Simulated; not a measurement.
# Be4Pd4, r2SCAN0: a self-consistent calculation at fixed positions

Program: an electronic-structure code (development build), plane waves with its own PAW datasets. The cell is strained, with displaced atoms. It was generated, and needn't be a real material.

## Input

Lengths are in Å, energies in eV and positions fractional. Keys for the starting density, mixing and convergence are left out.

```yaml
crystal:
  lattice:
    - [2.968749, 2.796101, -2.762172]
    - [-2.842358, 2.73955, 2.832013]
    - [2.966975, 0.098116, 2.858515]
  atoms:
    - { symbol: Be, position: [0.975559, 0.958371, 0.991899] }
    - { symbol: Be, position: [0.490054, 0.519227, 0.007295] }
    - { symbol: Be, position: [0.768273, 0.250423, 0.53918] }
    - { symbol: Be, position: [0.245732, 0.733901, 0.502193] }
    - { symbol: Pd, position: [0.262354, 0.261215, 0.500754] }
    - { symbol: Pd, position: [0.745964, 0.762535, 0.511708] }
    - { symbol: Pd, position: [0.482894, 0.994544, 0.977552] }
    - { symbol: Pd, position: [0.997361, 0.50911, 0.004359] }
kpoints:
  mp_grid: { grid: [2, 2, 3], shift: [0, 0, 0] }
magnetization:
  spin_polarized: false
scf:
  occupations: { method: cold, width: 0.0119 }
hamiltonian:
  pseudopotentials: { kind: paw }
  xc: r2scan0
basis:
  ecutwfc: 500
```

## Result

The hybrid ran on the mesh above. Its free energy and density were then corrected to a 4×4×5 mesh, by adding the change that an r2SCAN run showed between the two meshes.

- Free energy: -28316.4706 eV per cell, -3539.5588 eV per atom (its zero depends on the PAW datasets)
- Valence electrons: 80
- k-points at the start of the run: 8
- Spin: not polarised

Electrons near each atom are the smooth valence density's integral over a sphere (radii in Å: Be 1.31, Pd 1.40). The spheres may overlap, only waves up to 11 Å⁻¹ are summed, and the values aren't ionic charges.

| Atom | Electrons |
|---|---|
| Be 1 | 2.13 |
| Be 2 | 2.10 |
| Be 3 | 2.09 |
| Be 4 | 2.10 |
| Pd 5 | 17.55 |
| Pd 6 | 17.63 |
| Pd 7 | 17.61 |
| Pd 8 | 17.61 |

Long-wave Fourier components of the smooth valence density, as its integral over the cell times exp(-iG·r), in electrons:

| h k l | d, Å | Re | Im |
|---|---|---|---|
| 1 0 0 | 4.588 | -1.30 | -1.22 |
| 0 1 0 | 4.533 | -0.01 | 1.79 |
| 0 0 1 | 4.113 | -0.08 | 3.01 |
| 1 -1 0 | 4.030 | -0.01 | -0.43 |
| 1 0 1 | 3.160 | 0.53 | -2.99 |
| 0 1 1 | 3.075 | -0.88 | 3.51 |
| 0 1 -1 | 3.018 | 0.57 | -0.76 |
| 1 0 -1 | 2.973 | 2.05 | 0.94 |
| 1 -1 1 | 2.934 | -43.6 | -3.44 |
| 1 -1 -1 | 2.827 | -42.4 | -2.25 |
| 1 1 0 | 2.765 | -41.7 | 1.30 |
| 2 -1 0 | 2.429 | -2.17 | 0.72 |
| 1 -2 0 | 2.405 | 1.03 | 0.86 |
| 1 1 1 | 2.348 | 0.20 | -4.37 |

This state isn't known to be the ground state.
